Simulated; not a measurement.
# Y2Cd2Cs2Se6, r2SCAN: a self-consistent calculation at fixed positions

Program: an electronic-structure code (development build), plane waves with its own PAW datasets. The cell is a known structure type with other elements put in, at an estimated volume. It was generated, and needn't be a real material.

## Input

Lengths are in Å, energies in eV and positions fractional. Keys for the starting density, mixing and convergence are left out.

```yaml
crystal:
  lattice:
    - [4.366615, 0.0, 0.0]
    - [2.183307, -7.839866, 0.0]
    - [0.0, 0.0, -11.367149]
  atoms:
    - { symbol: "Y", position: [0.0, 0.0, 0.0] }
    - { symbol: "Y", position: [0.0, 0.0, 0.5] }
    - { symbol: Cd, position: [0.45987, 0.08026, 0.75] }
    - { symbol: Cd, position: [0.54013, 0.91974, 0.25] }
    - { symbol: Cs, position: [0.74216, 0.51568, 0.75] }
    - { symbol: Cs, position: [0.25784, 0.48432, 0.25] }
    - { symbol: Se, position: [0.06045, 0.8791, 0.75] }
    - { symbol: Se, position: [0.93955, 0.1209, 0.25] }
    - { symbol: Se, position: [0.37639, 0.24722, 0.94648] }
    - { symbol: Se, position: [0.62361, 0.75278, 0.44648] }
    - { symbol: Se, position: [0.62361, 0.75278, 0.05352] }
    - { symbol: Se, position: [0.37639, 0.24722, 0.55352] }
kpoints:
  mp_grid: { grid: [4, 3, 2], shift: [0.5, 0.5, 0.5] }
magnetization:
  spin_polarized: false
scf:
  occupations: { method: fermi_dirac }
  lower_state_search: "off"
hamiltonian:
  pseudopotentials: { kind: paw }
  xc: r2scan
basis:
  ecutwfc: 500
```

## Result

- Free energy: -68515.6490 eV per cell, -5709.6374 eV per atom (its zero depends on the PAW datasets)
- Energy extrapolated to zero smearing: -68515.6490 eV per cell
- Valence electrons: 176
- k-points at the start of the run: 6
- Spin: not polarised

Electrons near each atom are the smooth valence density's integral over a sphere (radii in Å: Y 1.40, Cd 1.40, Cs 1.40, Se 1.40). The spheres may overlap, only waves up to 11 Å⁻¹ are summed, and the values aren't ionic charges.

| Atom | Electrons |
|---|---|
| Y 1 | 8.64 |
| Y 2 | 8.64 |
| Cd 3 | 18.80 |
| Cd 4 | 18.80 |
| Cs 5 | 6.69 |
| Cs 6 | 6.69 |
| Se 7 | 15.13 |
| Se 8 | 15.13 |
| Se 9 | 15.08 |
| Se 10 | 15.08 |
| Se 11 | 15.08 |
| Se 12 | 15.08 |

Long-wave Fourier components of the smooth valence density, as its integral over the cell times exp(-iG·r), in electrons:

| h k l | d, Å | Re | Im |
|---|---|---|---|
| 0 1 0 | 7.840 | 59.6 | 0.00 |
| 0 1 1 | 6.454 | 15.3 | 0.00 |
| 0 1 -1 | 6.454 | -15.3 | 0.00 |
| 0 0 2 | 5.684 | -14.6 | 0.00 |
| 0 1 2 | 4.602 | -22.1 | 0.00 |
| 0 1 -2 | 4.602 | -22.1 | 0.00 |
| 1 0 0 | 4.207 | -30.6 | 0.00 |
| 1 1 0 | 4.207 | -30.6 | 0.00 |
| 1 0 1 | 3.945 | 19.8 | 0.00 |
| 1 0 -1 | 3.945 | -19.8 | 0.00 |
| 1 1 1 | 3.945 | -19.8 | 0.00 |
| 1 1 -1 | 3.945 | 19.8 | 0.00 |
| 0 2 0 | 3.920 | -10.6 | 0.00 |
| 0 2 1 | 3.706 | 3.21 | 0.00 |

This state isn't known to be the ground state.
